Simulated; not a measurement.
# ZrRb2Cl6, PBE: a self-consistent calculation at fixed positions

Program: an electronic-structure code (development build), plane waves with its own PAW datasets. The cell is a slab in vacuum. It was generated, and needn't be a real material.

## Input

Lengths are in Å, energies in eV and positions fractional. Keys for the starting density, mixing and convergence are left out.

```yaml
crystal:
  lattice:
    - [7.033857, 0.0, 0.0]
    - [3.464939, -6.141595, 0.0]
    - [0.0, 0.0, 15.885799]
  atoms:
    - { symbol: Zr, position: [0.281423, 0.330966, 0.333556] }
    - { symbol: Rb, position: [0.314545, 0.277682, 0.034402] }
    - { symbol: Rb, position: [0.00278, 0.943891, 0.238759] }
    - { symbol: Cl, position: [0.295167, 0.825326, 0.050207] }
    - { symbol: Cl, position: [0.745872, 0.273555, 0.035032] }
    - { symbol: Cl, position: [0.962104, 0.451034, 0.24425] }
    - { symbol: Cl, position: [0.465782, 0.98814, 0.225148] }
    - { symbol: Cl, position: [0.4987, 0.43923, 0.198765] }
    - { symbol: Cl, position: [0.820184, 0.823586, 0.059217] }
kpoints:
  mp_grid: { grid: [3, 3, 1], shift: [0.5, 0.0, 0.0] }
magnetization:
  spin_polarized: false
scf:
  occupations: { method: fermi_dirac }
  lower_state_search: "off"
hamiltonian:
  pseudopotentials: { kind: paw }
  xc: pbe
basis:
  ecutwfc: 420
```

## Result

- Free energy: -17201.6315 eV per cell, -1911.2924 eV per atom (its zero depends on the PAW datasets)
- Energy extrapolated to zero smearing: -17201.3958 eV per cell
- Valence electrons: 72
- k-points at the start of the run: 5
- Spin: not polarised

Electrons near each atom are the smooth valence density's integral over a sphere (radii in Å: Zr 1.40, Rb 1.40, Cl 1.28). The spheres may overlap, only waves up to 11 Å⁻¹ are summed, and the values aren't ionic charges.

| Atom | Electrons |
|---|---|
| Zr 1 | 9.77 |
| Rb 2 | 7.45 |
| Rb 3 | 7.43 |
| Cl 4 | 6.04 |
| Cl 5 | 6.02 |
| Cl 6 | 6.16 |
| Cl 7 | 6.10 |
| Cl 8 | 6.07 |
| Cl 9 | 6.01 |

Long-wave Fourier components of the smooth valence density, as its integral over the cell times exp(-iG·r), in electrons:

| h k l | d, Å | Re | Im |
|---|---|---|---|
| 0 0 1 | 15.886 | 26.8 | -46.6 |
| 0 0 2 | 7.943 | -7.72 | -12.7 |
| 0 1 0 | 6.142 | 0.09 | -11.5 |
| 1 0 0 | 6.126 | -3.06 | -10.3 |
| 1 1 0 | 6.082 | -5.09 | 9.56 |
| 0 1 1 | 5.728 | -2.50 | 2.24 |
| 0 1 -1 | 5.728 | 12.0 | 0.09 |
| 1 0 1 | 5.716 | -11.1 | 4.14 |
| 1 0 -1 | 5.716 | 4.79 | 2.93 |
| 1 1 1 | 5.680 | 11.5 | 6.01 |
| 1 1 -1 | 5.680 | -0.46 | -4.03 |
| 0 0 3 | 5.295 | 15.5 | 3.51 |
| 0 1 2 | 4.859 | 9.06 | -3.58 |
| 0 1 -2 | 4.859 | -4.41 | 6.57 |

This state isn't known to be the ground state.
